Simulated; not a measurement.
# Sr2SeO6Si2, r2SCAN: a self-consistent calculation at fixed positions

Program: an electronic-structure code (development build), plane waves with its own PAW datasets. The cell is a known structure type with other elements put in, at an estimated volume. It was generated, and needn't be a real material.

## Input

Lengths are in Å, energies in eV and positions fractional. Keys for the starting density, mixing and convergence are left out.

```yaml
crystal:
  lattice:
    - [0.0, 5.537532, 0.0]
    - [4.855902, -2.768766, 0.0]
    - [3.145611, 0.0, -5.747721]
  atoms:
    - { symbol: Sr, position: [0.2895, 0.579, 0.183] }
    - { symbol: Sr, position: [0.7105, 0.421, 0.817] }
    - { symbol: Se, position: [0.5, 0.0, 0.5] }
    - { symbol: O, position: [0.7427, 0.9546, 0.7681] }
    - { symbol: O, position: [0.7881, 0.0454, 0.2319] }
    - { symbol: O, position: [0.2573, 0.0454, 0.2319] }
    - { symbol: O, position: [0.2119, 0.9546, 0.7681] }
    - { symbol: O, position: [0.2305, 0.461, 0.666] }
    - { symbol: O, position: [0.7695, 0.539, 0.334] }
    - { symbol: Si, position: [0.065, 0.13, 0.738] }
    - { symbol: Si, position: [0.935, 0.87, 0.262] }
kpoints:
  mp_grid: { grid: [4, 4, 3], shift: [0.0, 0.0, 0.0] }
magnetization:
  spin_polarized: false
scf:
  occupations: { method: tetrahedron }
  lower_state_search: "off"
hamiltonian:
  pseudopotentials: { kind: paw }
  xc: r2scan
basis:
  ecutwfc: 500
```

## Result

- Free energy: -17279.5508 eV per cell, -1570.8683 eV per atom (its zero depends on the PAW datasets)
- Valence electrons: 80
- k-points at the start of the run: 17
- Spin: not polarised

Electrons near each atom are the smooth valence density's integral over a sphere (radii in Å: Sr 1.40, Se 1.40, O 0.95, Si 1.40). The spheres may overlap, only waves up to 11 Å⁻¹ are summed, and the values aren't ionic charges.

| Atom | Electrons |
|---|---|
| Sr 1 | 7.96 |
| Sr 2 | 7.96 |
| Se 3 | 14.96 |
| O 4 | 5.89 |
| O 5 | 5.89 |
| O 6 | 5.89 |
| O 7 | 5.89 |
| O 8 | 5.96 |
| O 9 | 5.96 |
| Si 10 | 8.41 |
| Si 11 | 8.41 |

Long-wave Fourier components of the smooth valence density, as its integral over the cell times exp(-iG·r), in electrons:

| h k l | d, Å | Re | Im |
|---|---|---|---|
| 0 0 1 | 5.748 | -11.4 | 0.00 |
| 0 1 1 | 4.654 | -5.28 | 0.00 |
| 1 0 0 | 4.643 | -9.16 | 0.00 |
| 1 -1 0 | 4.643 | -9.16 | 0.00 |
| 0 1 0 | 4.260 | 14.4 | 0.00 |
| 1 -1 -1 | 4.187 | 10.3 | 0.00 |
| 1 0 1 | 4.187 | 10.3 | 0.00 |
| 1 0 -1 | 3.223 | 9.95 | 0.00 |
| 1 -1 1 | 3.223 | 9.95 | 0.00 |
| 0 1 2 | 3.198 | 2.63 | 0.00 |
| 0 0 2 | 2.874 | -18.5 | 0.00 |
| 0 1 -1 | 2.833 | -9.13 | 0.00 |
| 1 1 1 | 2.795 | 13.7 | 0.00 |
| 1 -2 -1 | 2.795 | 13.7 | 0.00 |

This state isn't known to be the ground state.
